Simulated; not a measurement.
# Te2Ho6Co, PBE: a self-consistent calculation at fixed positions

Program: an electronic-structure code (development build), plane waves with its own PAW datasets. The cell is a known structure type with other elements put in, at an estimated volume. It was generated, and needn't be a real material.

## Input

Lengths are in Å, energies in eV and positions fractional. Keys for the starting density, mixing and convergence are left out.

```yaml
crystal:
  lattice:
    - [8.22293655, 0.0, 0.0]
    - [-4.11146777, 7.12127649, 0.0]
    - [0.0, 0.0, 4.21063179]
  atoms:
    - { symbol: Te, position: [0.3333, 0.6667, 0.0] }
    - { symbol: Te, position: [0.6667, 0.3333, 0.0] }
    - { symbol: Ho, position: [0.599, 0.0, 0.5], spin: 4.0 }
    - { symbol: Ho, position: [0.401, 0.401, 0.5], spin: -4.0 }
    - { symbol: Ho, position: [0.0, 0.599, 0.5], spin: 4.0 }
    - { symbol: Co, position: [0.0, 0.0, 0.5], spin: -3.0 }
    - { symbol: Ho, position: [0.235, 0.0, 0.0], spin: 4.0 }
    - { symbol: Ho, position: [0.765, 0.765, 0.0], spin: -4.0 }
    - { symbol: Ho, position: [0.0, 0.235, 0.0], spin: 4.0 }
kpoints:
  mp_grid: { grid: [3, 3, 4], shift: [0.0, 0.0, 0.0] }
magnetization:
  spin_polarized: true
scf:
  occupations: { method: methfessel_paxton, width: 0.2892 }
hamiltonian:
  pseudopotentials: { kind: paw }
  xc: pbe
basis:
  ecutwfc: 420
```

## Result

- Free energy: -87007.6860 eV per cell, -9667.5207 eV per atom (its zero depends on the PAW datasets)
- Energy extrapolated to zero smearing: -87007.6876 eV per cell
- Valence electrons: 175
- k-points at the start of the run: 19 (the crystal's symmetry wasn't imposed)
- Spin: collinear
- Total spin moment of the cell: about 7.2 μB

Electrons near each atom are the smooth valence density's integral over a sphere (radii in Å: Te 1.40, Ho 1.40, Co 1.39). The spheres may overlap, only waves up to 11 Å⁻¹ are summed, and the values aren't ionic charges. The spin moments are the program's own, from other spheres that don't overlap.

| Atom | Electrons | Spin moment, μB |
|---|---|---|
| Te 1 | 14.22 | 0.00 |
| Te 2 | 14.22 | 0.00 |
| Ho 3 | 18.87 | 3.49 |
| Ho 4 | 18.87 | -3.48 |
| Ho 5 | 18.87 | 3.48 |
| Co 6 | 16.53 | -0.11 |
| Ho 7 | 18.92 | 3.60 |
| Ho 8 | 18.92 | -3.59 |
| Ho 9 | 18.92 | 3.60 |

Long-wave Fourier components of the smooth valence density, as its integral over the cell times exp(-iG·r), in electrons:

| h k l | d, Å | Re | Im |
|---|---|---|---|
| 0 1 0 | 7.121 | 12.6 | 0.00 |
| 1 0 0 | 7.121 | 12.6 | 0.00 |
| 1 -1 0 | 7.121 | 12.6 | 0.00 |
| 0 0 1 | 4.211 | 9.22 | 0.00 |
| 1 1 0 | 4.112 | 4.12 | 5.01 |
| 1 -2 0 | 4.112 | 4.12 | 5.00 |
| 2 -1 0 | 4.112 | 4.11 | -5.00 |
| 0 1 1 | 3.624 | 2.78 | 0.00 |
| 0 1 -1 | 3.624 | 2.77 | 0.00 |
| 1 0 1 | 3.624 | 2.78 | 0.00 |
| 1 0 -1 | 3.624 | 2.78 | 0.00 |
| 1 -1 1 | 3.624 | 2.76 | 0.00 |
| 1 -1 -1 | 3.624 | 2.76 | 0.00 |
| 0 2 0 | 3.561 | 13.0 | 0.00 |

This state isn't known to be the ground state. An open f shell has many self-consistent states, and a run often ends in a higher one.
